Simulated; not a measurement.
# Tb2Ru2As2O, a composed functional: a self-consistent calculation at fixed positions

Program: an electronic-structure code (development build), plane waves with its own PAW datasets. The cell is a crystal's, with a point defect. It was generated, and needn't be a real material.

## Input

Lengths are in Å, energies in eV and positions fractional. Keys for the starting density, mixing and convergence are left out.

```yaml
crystal:
  lattice:
    - [3.975628, -0.044538, 0.018999]
    - [-0.044538, 4.005576, 0.010171]
    - [0.038094, 0.020394, 8.316912]
  atoms:
    - { symbol: Tb, position: [0.256435, 0.261515, 0.130776] }
    - { symbol: Tb, position: [0.746497, 0.758706, 0.867307] }
    - { symbol: Ru, position: [0.749284, 0.258719, 0.501079] }
    - { symbol: Ru, position: [0.252312, 0.752134, 0.490861] }
    - { symbol: As, position: [0.258364, 0.245457, 0.666095] }
    - { symbol: As, position: [0.736706, 0.753158, 0.330716] }
    - { symbol: O, position: [0.246422, 0.746788, 0.992767] }
kpoints:
  mp_grid: { grid: [5, 5, 2], shift: [0.0, 0.0, 0.0] }
magnetization:
  spin_polarized: false
scf:
  occupations: { method: fermi_dirac }
hamiltonian:
  pseudopotentials: { kind: paw }
  xc: { exchange: r2scan, correlation: pbe }
basis:
  ecutwfc: 500
```

## Result

- Free energy: -41984.4004 eV per cell, -5997.7715 eV per atom (its zero depends on the PAW datasets)
- Energy extrapolated to zero smearing: -41984.2703 eV per cell
- Valence electrons: 106
- k-points at the start of the run: 26
- Spin: not polarised

Electrons near each atom are the smooth valence density's integral over a sphere (radii in Å: Tb 1.40, Ru 1.40, As 1.40, O 0.95). The spheres may overlap, only waves up to 11 Å⁻¹ are summed, and the values aren't ionic charges.

| Atom | Electrons |
|---|---|
| Tb 1 | 16.76 |
| Tb 2 | 16.79 |
| Ru 3 | 15.42 |
| Ru 4 | 15.42 |
| As 5 | 14.52 |
| As 6 | 14.59 |
| O 7 | 5.78 |

Long-wave Fourier components of the smooth valence density, as its integral over the cell times exp(-iG·r), in electrons:

| h k l | d, Å | Re | Im |
|---|---|---|---|
| 0 0 1 | 8.317 | -14.3 | -0.49 |
| 0 0 2 | 4.158 | 14.9 | 1.44 |
| 0 1 0 | 4.005 | -0.30 | 5.19 |
| 1 0 0 | 3.975 | -2.60 | -5.15 |
| 0 1 1 | 3.615 | 0.69 | 6.34 |
| 0 1 -1 | 3.601 | -0.87 | 3.77 |
| 1 0 1 | 3.599 | 0.23 | -4.37 |
| 1 0 -1 | 3.573 | 0.78 | -5.36 |
| 0 1 2 | 2.892 | -41.5 | 5.10 |
| 1 0 2 | 2.887 | -36.9 | -4.98 |
| 0 1 -2 | 2.877 | 39.9 | 2.40 |
| 1 0 -2 | 2.860 | 37.9 | -4.86 |
| 1 -1 0 | 2.853 | 18.6 | 0.84 |
| 1 1 0 | 2.790 | -18.4 | 0.67 |

This state isn't known to be the ground state.
